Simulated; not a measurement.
# K2Sb4Ga2, revPBE: a self-consistent calculation at fixed positions

Program: an electronic-structure code (development build), plane waves with its own PAW datasets. The cell is a known structure type with other elements put in, then strained and with its atoms displaced. It was generated, and needn't be a real material.

## Input

Lengths are in Å, energies in eV and positions fractional. Keys for the starting density, mixing and convergence are left out.

```yaml
crystal:
  lattice:
    - [4.37388, -0.027295, -0.011946]
    - [-0.027295, 4.414631, -0.015413]
    - [-0.029279, -0.037776, 10.929947]
  atoms:
    - { symbol: K, position: [0.24245, 0.24991, 0.253759] }
    - { symbol: K, position: [0.731897, 0.758718, 0.738809] }
    - { symbol: Sb, position: [0.272387, 0.247535, 0.807338] }
    - { symbol: Sb, position: [0.761024, 0.741528, 0.191387] }
    - { symbol: Ga, position: [0.747799, 0.247441, 0.997782] }
    - { symbol: Ga, position: [0.278069, 0.762817, 0.000123] }
    - { symbol: Sb, position: [0.723867, 0.233876, 0.489639] }
    - { symbol: Sb, position: [0.246087, 0.751677, 0.502864] }
kpoints:
  mp_grid: { grid: [4, 4, 2], shift: [0.5, 0.5, 0.0] }
magnetization:
  spin_polarized: false
scf:
  occupations: { method: fermi_dirac, width: 0.104 }
  lower_state_search: "off"
hamiltonian:
  pseudopotentials: { kind: paw }
  xc: revpbe
basis:
  ecutwfc: 420
```

## Result

- Free energy: -36618.1859 eV per cell, -4577.2732 eV per atom (its zero depends on the PAW datasets)
- Energy extrapolated to zero smearing: -36618.1575 eV per cell
- Valence electrons: 104
- k-points at the start of the run: 16
- Spin: not polarised

Electrons near each atom are the smooth valence density's integral over a sphere (radii in Å: K 1.40, Sb 1.40, Ga 1.40). The spheres may overlap, only waves up to 11 Å⁻¹ are summed, and the values aren't ionic charges.

| Atom | Electrons |
|---|---|
| K 1 | 7.98 |
| K 2 | 7.97 |
| Sb 3 | 13.06 |
| Sb 4 | 13.05 |
| Ga 5 | 11.79 |
| Ga 6 | 11.79 |
| Sb 7 | 13.03 |
| Sb 8 | 13.03 |

Long-wave Fourier components of the smooth valence density, as the integral over the cell of the density times exp(-iG·r), in electrons:

| h k l | d, Å | Re | Im |
|---|---|---|---|
| 0 0 1 | 10.930 | 5.90 | -0.49 |
| 0 0 2 | 5.465 | 14.5 | 0.65 |
| 0 1 0 | 4.414 | 2.24 | 0.00 |
| 1 0 0 | 4.374 | -4.83 | 0.06 |
| 0 1 -1 | 4.103 | -7.55 | -1.31 |
| 0 1 1 | 4.083 | 6.74 | 0.65 |
| 1 0 -1 | 4.068 | -9.23 | 3.18 |
| 1 0 1 | 4.053 | 7.87 | -2.89 |
| 0 0 3 | 3.643 | -16.9 | -1.13 |
| 0 1 -2 | 3.446 | -14.2 | -0.26 |
| 1 0 -2 | 3.424 | -14.5 | 1.57 |
| 0 1 2 | 3.422 | 18.0 | 0.81 |
| 1 0 2 | 3.406 | 9.89 | -1.42 |
| 1 -1 0 | 3.126 | -8.37 | -1.42 |

This state isn't known to be the ground state.
